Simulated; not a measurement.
# In2Ge4Pr4, a composed functional: a self-consistent calculation at fixed positions

Program: an electronic-structure code (development build), plane waves with its own PAW datasets. The cell is strained, with displaced atoms. It was generated, and needn't be a real material.

## Input

Lengths are in Å, energies in eV and positions fractional. Keys for the starting density, mixing and convergence are left out.

```yaml
crystal:
  lattice:
    - [7.74612, 0.086138, -0.096975]
    - [0.086138, 7.886208, -0.061846]
    - [-0.055967, -0.035693, 4.407704]
  atoms:
    - { symbol: In, position: [0.981285, 0.023385, 0.994512] }
    - { symbol: In, position: [0.495687, 0.480443, 0.95189] }
    - { symbol: Ge, position: [0.388663, 0.888994, 0.99284] }
    - { symbol: Ge, position: [0.119539, 0.377588, 0.036084] }
    - { symbol: Ge, position: [0.603297, 0.127419, 0.992255] }
    - { symbol: Ge, position: [0.880875, 0.647248, 0.991377] }
    - { symbol: Pr, position: [0.184814, 0.692899, 0.526736] }
    - { symbol: Pr, position: [0.316774, 0.200303, 0.467598] }
    - { symbol: Pr, position: [0.797734, 0.317485, 0.50911] }
    - { symbol: Pr, position: [0.677344, 0.8212, 0.50895] }
kpoints:
  mp_grid: { grid: [3, 3, 4], shift: [0.0, 0.0, 0.0] }
magnetization:
  spin_polarized: false
scf:
  occupations: { method: fermi_dirac, width: 0.0549 }
  lower_state_search: "off"
hamiltonian:
  pseudopotentials: { kind: paw }
  xc:
    exchange: { pbe: { weight: 1.0, kappa: 0.773, mu: 0.2192 } }
    correlation: pbesol
basis:
  ecutwfc: 420
```

## Result

- Free energy: -56195.9919 eV per cell, -5619.5992 eV per atom (its zero depends on the PAW datasets)
- Energy extrapolated to zero smearing: -56195.6041 eV per cell
- Valence electrons: 134
- k-points at the start of the run: 19
- Spin: not polarised

Electrons near each atom are the smooth valence density's integral over a sphere (radii in Å: In 1.40, Ge 1.40, Pr 1.40). The spheres may overlap, only waves up to 11 Å⁻¹ are summed, and the values aren't ionic charges.

| Atom | Electrons |
|---|---|
| In 1 | 11.43 |
| In 2 | 11.44 |
| Ge 3 | 12.95 |
| Ge 4 | 12.91 |
| Ge 5 | 13.01 |
| Ge 6 | 12.88 |
| Pr 7 | 10.35 |
| Pr 8 | 10.43 |
| Pr 9 | 10.37 |
| Pr 10 | 10.41 |

Long-wave Fourier components of the smooth valence density, as its integral over the cell times exp(-iG·r), in electrons:

| h k l | d, Å | Re | Im |
|---|---|---|---|
| 0 1 0 | 7.884 | 1.59 | -3.11 |
| 1 0 0 | 7.743 | -3.11 | 0.77 |
| 1 1 0 | 5.585 | -11.9 | 4.66 |
| 1 -1 0 | 5.465 | -8.84 | -0.61 |
| 0 0 1 | 4.406 | 31.7 | 3.05 |
| 0 2 0 | 3.942 | -5.18 | 2.05 |
| 0 1 -1 | 3.872 | 6.77 | -0.61 |
| 2 0 0 | 3.871 | 3.47 | 1.28 |
| 1 0 -1 | 3.871 | 3.33 | 3.70 |
| 0 1 1 | 3.821 | -2.08 | -2.82 |
| 1 0 1 | 3.789 | -2.90 | -3.34 |
| 1 2 0 | 3.544 | 7.80 | -6.16 |
| 1 1 -1 | 3.509 | -2.61 | -4.78 |
| 2 1 0 | 3.505 | -8.81 | 1.37 |

This state isn't known to be the ground state.
